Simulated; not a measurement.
# CuS, PBEsol: a self-consistent calculation at fixed positions

Program: an electronic-structure code (development build), plane waves with its own PAW datasets. The cell is a known structure type with other elements put in, at an estimated volume. It was generated, and needn't be a real material.

## Input

Lengths are in Å, energies in eV and positions fractional. Keys for the starting density, mixing and convergence are left out.

```yaml
crystal:
  lattice:
    - [0.0, 2.56868682, 2.56868682]
    - [2.56868682, 0.0, 2.56868682]
    - [2.56868682, 2.56868682, 0.0]
  atoms:
    - { symbol: Cu, position: [0.0, 0.0, 0.0], spin: 1.0 }
    - { symbol: S, position: [0.5, 0.5, 0.5] }
kpoints:
  mp_grid: { grid: [6, 6, 6], shift: [0.0, 0.0, 0.0] }
magnetization:
  spin_polarized: true
scf:
  occupations: { method: fermi_dirac }
hamiltonian:
  pseudopotentials: { kind: paw }
  xc: pbesol
basis:
  ecutwfc: 420
```

## Result

- Free energy: -7473.6078 eV per cell, -3736.8039 eV per atom (its zero depends on the PAW datasets)
- Energy extrapolated to zero smearing: -7473.5758 eV per cell
- Valence electrons: 25
- k-points at the start of the run: 16
- Spin: collinear, with every site's spin moment under 0.01 μB

Electrons near each atom are the smooth valence density's integral over a sphere (radii in Å: Cu 1.40, S 1.32). The spheres may overlap, only waves up to 11 Å⁻¹ are summed, and the values aren't ionic charges.

| Atom | Electrons |
|---|---|
| Cu 1 | 18.23 |
| S 2 | 5.21 |

Long-wave Fourier components of the smooth valence density, as its integral over the cell times exp(-iG·r), in electrons:

| h k l | d, Å | Re | Im |
|---|---|---|---|
| 0 0 1 | 2.966 | 11.9 | 0.00 |
| 0 1 0 | 2.966 | 11.9 | 0.00 |
| 1 0 0 | 2.966 | 11.9 | 0.00 |
| 1 1 1 | 2.966 | 11.9 | 0.00 |
| 0 1 1 | 2.569 | 15.2 | 0.00 |
| 1 0 1 | 2.569 | 15.2 | 0.00 |
| 1 1 0 | 2.569 | 15.2 | 0.00 |
| 0 1 -1 | 1.816 | 11.0 | 0.00 |
| 1 0 -1 | 1.816 | 11.0 | 0.00 |
| 1 1 2 | 1.816 | 11.0 | 0.00 |
| 1 -1 0 | 1.816 | 11.0 | 0.00 |
| 1 2 1 | 1.816 | 11.0 | 0.00 |
| 2 1 1 | 1.816 | 11.0 | 0.00 |
| 0 1 2 | 1.549 | 8.92 | 0.00 |

This state isn't known to be the ground state.
